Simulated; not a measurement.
# Hg2Ce2Fe2Se6, r2SCAN: a self-consistent calculation at fixed positions

Program: an electronic-structure code (development build), plane waves with its own PAW datasets. The cell is a known structure type with other elements put in, then strained and with its atoms displaced. It was generated, and needn't be a real material.

## Input

Lengths are in Å, energies in eV and positions fractional. Keys for the starting density, mixing and convergence are left out.

```yaml
crystal:
  lattice:
    - [4.046106, -0.101093, 0.049995]
    - [2.205332, -7.169217, 0.133641]
    - [-0.12941, 0.155967, -10.727049]
  atoms:
    - { symbol: Hg, position: [0.517458, 0.031077, 0.750015] }
    - { symbol: Hg, position: [0.547987, 0.902738, 0.241422] }
    - { symbol: Ce, position: [0.042156, 0.981207, 0.998879] }
    - { symbol: Ce, position: [0.996844, 0.99766, 0.489384] }
    - { symbol: Fe, position: [0.765202, 0.525672, 0.736367] }
    - { symbol: Fe, position: [0.292763, 0.472253, 0.249309] }
    - { symbol: Se, position: [0.373937, 0.233361, 0.931259] }
    - { symbol: Se, position: [0.619113, 0.69218, 0.452854] }
    - { symbol: Se, position: [0.651437, 0.73861, 0.050846] }
    - { symbol: Se, position: [0.314582, 0.252914, 0.545785] }
    - { symbol: Se, position: [0.081308, 0.881208, 0.74931] }
    - { symbol: Se, position: [0.971117, 0.130588, 0.235592] }
kpoints:
  mp_grid: { grid: [5, 3, 2], shift: [0.5, 0.0, 0.5] }
magnetization:
  spin_polarized: false
scf:
  occupations: { method: fermi_dirac, width: 0.0241 }
  lower_state_search: standard
hamiltonian:
  pseudopotentials: { kind: paw }
  xc: r2scan
basis:
  ecutwfc: 500
```

## Result

- Free energy: -82670.7777 eV per cell, -6889.2315 eV per atom (its zero depends on the PAW datasets)
- Energy extrapolated to zero smearing: -82670.7444 eV per cell
- Valence electrons: 192
- k-points at the start of the run: 15
- Spin: not polarised

Electrons near each atom are the smooth valence density's integral over a sphere (radii in Å: Hg 1.40, Ce 1.40, Fe 1.40, Se 1.40). The spheres may overlap, only waves up to 11 Å⁻¹ are summed, and the values aren't ionic charges.

| Atom | Electrons |
|---|---|
| Hg 1 | 19.16 |
| Hg 2 | 18.91 |
| Ce 3 | 9.53 |
| Ce 4 | 9.37 |
| Fe 5 | 14.77 |
| Fe 6 | 14.76 |
| Se 7 | 15.25 |
| Se 8 | 14.97 |
| Se 9 | 15.35 |
| Se 10 | 15.11 |
| Se 11 | 15.67 |
| Se 12 | 15.26 |

Long-wave Fourier components of the smooth valence density, as its integral over the cell times exp(-iG·r), in electrons:

| h k l | d, Å | Re | Im |
|---|---|---|---|
| 0 0 1 | 10.721 | 0.22 | 0.84 |
| 0 1 0 | 7.110 | 38.8 | 6.28 |
| 0 1 -1 | 6.006 | 1.41 | -3.66 |
| 0 1 1 | 5.848 | 15.1 | 7.17 |
| 0 0 2 | 5.361 | -28.7 | -3.21 |
| 0 1 -2 | 4.341 | -13.4 | -2.50 |
| 0 1 2 | 4.222 | -6.66 | -3.50 |
| 1 1 0 | 3.940 | -31.0 | -11.7 |
| 1 0 0 | 3.837 | -25.3 | -0.76 |
| 1 1 -1 | 3.735 | 2.50 | 10.2 |
| 1 1 1 | 3.662 | -6.82 | -0.84 |
| 1 0 -1 | 3.629 | -0.11 | -0.15 |
| 1 0 1 | 3.596 | -2.55 | 4.17 |
| 0 0 3 | 3.574 | -7.39 | 0.38 |

This state isn't known to be the ground state.
